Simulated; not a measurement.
# COH4, LC-ωPBE: a self-consistent calculation at fixed positions

Program: an electronic-structure code (development build), plane waves with its own PAW datasets. The system is an isolated atom, molecule or cluster in a periodic box.

## Input

Lengths are in Å, energies in eV and positions fractional. Keys for the starting density, mixing and convergence are left out.

```yaml
crystal:
  lattice:
    - [8.775228, 0.0, 0.0]
    - [0.0, 8.831848, 0.0]
    - [0.0, 0.0, 9.888955]
  atoms:
    - { symbol: C, position: [0.505806845, 0.494147206, 0.549653581] }
    - { symbol: O, position: [0.410749516, 0.517608362, 0.435753288] }
    - { symbol: H, position: [0.440590388, 0.446674914, 0.635510449] }
    - { symbol: H, position: [0.589250484, 0.408116262, 0.519749838] }
    - { symbol: H, position: [0.571455304, 0.591883738, 0.576942341] }
    - { symbol: H, position: [0.48059349, 0.51116507, 0.364489551] }
kpoints:
  mp_grid: { grid: [1, 1, 1], shift: [0, 0, 0] }
magnetization:
  spin_polarized: false
scf:
  occupations: { method: fermi_dirac }
hamiltonian:
  pseudopotentials: { kind: paw }
  xc: lc_wpbe
basis:
  ecutwfc: 420
```

## Result

- Free energy: -883.8013 eV per cell, -147.3002 eV per atom (its zero depends on the PAW datasets)
- Valence electrons: 14
- k-points at the start of the run: 1
- Spin: not polarised

Electrons near each atom are the smooth valence density's integral over a sphere (radii in Å: C 1.06, O 0.95, H 0.66). The spheres may overlap, only waves up to 11 Å⁻¹ are summed, and the values aren't ionic charges.

| Atom | Electrons |
|---|---|
| C 1 | 4.78 |
| O 2 | 6.02 |
| H 3 | 0.86 |
| H 4 | 0.89 |
| H 5 | 0.91 |
| H 6 | 1.15 |

Long-wave Fourier components of the smooth valence density, as its integral over the cell times exp(-iG·r), in electrons:

| h k l | d, Å | Re | Im |
|---|---|---|---|
| 0 0 1 | 9.889 | -12.1 | -0.57 |
| 0 1 0 | 8.832 | -12.9 | 0.30 |
| 1 0 0 | 8.775 | -12.0 | -2.69 |
| 0 1 1 | 6.587 | 11.6 | 0.40 |
| 0 1 -1 | 6.587 | 10.8 | -0.94 |
| 1 0 1 | 6.564 | 8.99 | 2.55 |
| 1 0 -1 | 6.564 | 11.8 | 1.97 |
| 1 1 0 | 6.225 | 11.4 | 2.43 |
| 1 -1 0 | 6.225 | 10.8 | 2.89 |
| 1 1 1 | 5.268 | -8.95 | -2.68 |
| 1 1 -1 | 5.268 | -10.9 | -1.39 |
| 1 -1 1 | 5.268 | -7.63 | -2.58 |
| 1 -1 -1 | 5.268 | -10.9 | -2.33 |
| 0 0 2 | 4.944 | 7.59 | 1.11 |

This state isn't known to be the ground state.
